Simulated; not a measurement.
# Al4I2La4, r2SCAN: a self-consistent calculation at fixed positions

Program: an electronic-structure code (development build), plane waves with its own PAW datasets. The cell matches entry 1535086 of the Crystallography Open Database, at 1.020 times its volume per atom.

## Input

Lengths are in Å, energies in eV and positions fractional. Keys for the starting density, mixing and convergence are left out.

```yaml
crystal:
  lattice:
    - [4.400598, 0.0, 0.0]
    - [-2.200299, 3.81103, 0.0]
    - [0.0, 0.0, 17.720967]
  atoms:
    - { symbol: Al, position: [0.6667, 0.3333, 0.006] }
    - { symbol: Al, position: [0.3334, 0.6667, 0.506] }
    - { symbol: Al, position: [0.6667, 0.3333, 0.494] }
    - { symbol: Al, position: [0.3333, 0.6666, 0.994] }
    - { symbol: I, position: [0.3333, 0.6667, 0.25] }
    - { symbol: I, position: [0.6666, 0.3333, 0.75] }
    - { symbol: La, position: [0.0, 0.0, 0.11982] }
    - { symbol: La, position: [0.0, 0.0, 0.61982] }
    - { symbol: La, position: [0.0, 0.0, 0.38018] }
    - { symbol: La, position: [0.0, 0.0, 0.88018] }
kpoints:
  mp_grid: { grid: [5, 5, 1], shift: [0.0, 0.0, 0.0] }
magnetization:
  spin_polarized: false
scf:
  occupations: { method: fermi_dirac }
  lower_state_search: "off"
hamiltonian:
  pseudopotentials: { kind: paw }
  xc: r2scan
basis:
  ecutwfc: 500
```

## Result

- Free energy: -42285.7471 eV per cell, -4228.5747 eV per atom (its zero depends on the PAW datasets)
- Energy extrapolated to zero smearing: -42285.6591 eV per cell
- Valence electrons: 90
- k-points at the start of the run: 13
- Spin: not polarised

Electrons near each atom are the smooth valence density's integral over a sphere (radii in Å: Al 1.40, I 1.40, La 1.40). The spheres may overlap, only waves up to 11 Å⁻¹ are summed, and the values aren't ionic charges.

| Atom | Electrons |
|---|---|
| Al 1 | 2.22 |
| Al 2 | 2.22 |
| Al 3 | 2.22 |
| Al 4 | 2.22 |
| I 5 | 15.16 |
| I 6 | 15.16 |
| La 7 | 8.18 |
| La 8 | 8.18 |
| La 9 | 8.18 |
| La 10 | 8.18 |

Long-wave Fourier components of the smooth valence density, as its integral over the cell times exp(-iG·r), in electrons:

| h k l | d, Å | Re | Im |
|---|---|---|---|
| 0 0 2 | 8.861 | -18.7 | 0.00 |
| 0 0 4 | 4.430 | 5.81 | 0.00 |
| 0 1 0 | 3.811 | 7.88 | 0.00 |
| 1 0 0 | 3.811 | 7.87 | 0.00 |
| 1 -1 0 | 3.811 | 7.87 | 0.00 |
| 0 1 1 | 3.726 | 20.4 | 0.00 |
| 0 1 -1 | 3.726 | -20.4 | 0.00 |
| 1 0 1 | 3.726 | -20.4 | -0.01 |
| 1 0 -1 | 3.726 | 20.4 | 0.01 |
| 1 -1 1 | 3.726 | 20.4 | 0.01 |
| 1 -1 -1 | 3.726 | -20.4 | -0.01 |
| 0 1 2 | 3.501 | 10.9 | 0.00 |
| 0 1 -2 | 3.501 | 10.9 | 0.00 |
| 1 0 2 | 3.501 | 10.9 | 0.00 |

This state isn't known to be the ground state.
